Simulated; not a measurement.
# Si4, a composed functional: a self-consistent calculation at fixed positions

Program: an electronic-structure code (development build), plane waves with its own PAW datasets. The cell is a known structure type with other elements put in, at an estimated volume. It was generated, and needn't be a real material.

## Input

Lengths are in Å, energies in eV and positions fractional. Keys for the starting density, mixing and convergence are left out.

```yaml
crystal:
  lattice:
    - [2.130112, 3.605349, 0.0]
    - [2.130112, -3.605349, 0.0]
    - [0.0, 0.0, -4.254564]
  atoms:
    - { symbol: Si, position: [0.1525, 0.8475, 0.9215] }
    - { symbol: Si, position: [0.3475, 0.6525, 0.4215] }
    - { symbol: Si, position: [0.8475, 0.1525, 0.0785] }
    - { symbol: Si, position: [0.6525, 0.3475, 0.5785] }
kpoints:
  mp_grid: { grid: [3, 3, 3], shift: [0, 0, 0] }
magnetization:
  spin_polarized: false
scf:
  occupations: { method: gaussian, width: 0.0587 }
hamiltonian:
  pseudopotentials: { kind: paw }
  xc:
    exchange: pbe
    correlation: pbe
    exx: { coeff: 0.4, omega: 0.246 }
basis:
  ecutwfc: 420
```

## Result

The hybrid ran on the mesh above. Its free energy and density were then corrected to a 5×5×4 mesh, by adding the change that a PBE run showed between the two meshes.

- Free energy: -2543.4359 eV per cell, -635.8590 eV per atom (its zero depends on the PAW datasets)
- Valence electrons: 16
- k-points at the start of the run: 8
- Spin: not polarised

Electrons near each atom are the smooth valence density's integral over a sphere (radii in Å: Si 1.40). The spheres may overlap, only waves up to 11 Å⁻¹ are summed, and the values aren't ionic charges.

| Atom | Electrons |
|---|---|
| Si 1 | 3.50 |
| Si 2 | 3.50 |
| Si 3 | 3.50 |
| Si 4 | 3.50 |

Long-wave Fourier components of the smooth valence density, as its integral over the cell times exp(-iG·r), in electrons:

| h k l | d, Å | Re | Im |
|---|---|---|---|
| 1 -1 0 | 3.605 | -2.15 | 0.00 |
| 0 1 1 | 2.778 | 1.61 | 0.00 |
| 0 1 -1 | 2.778 | 1.61 | 0.00 |
| 1 0 1 | 2.778 | 1.61 | 0.00 |
| 1 0 -1 | 2.778 | 1.61 | 0.00 |
| 1 -1 1 | 2.751 | 1.40 | 0.00 |
| 1 -1 -1 | 2.751 | -1.40 | 0.00 |
| 1 1 0 | 2.130 | 0.54 | 0.00 |
| 0 0 2 | 2.127 | 0.30 | 0.00 |
| 1 -2 1 | 1.878 | 0.37 | 0.00 |
| 1 -2 -1 | 1.878 | 0.37 | 0.00 |
| 2 -1 1 | 1.878 | 0.37 | 0.00 |
| 2 -1 -1 | 1.878 | 0.37 | 0.00 |
| 0 1 2 | 1.840 | 0.35 | 0.00 |

This state isn't known to be the ground state.
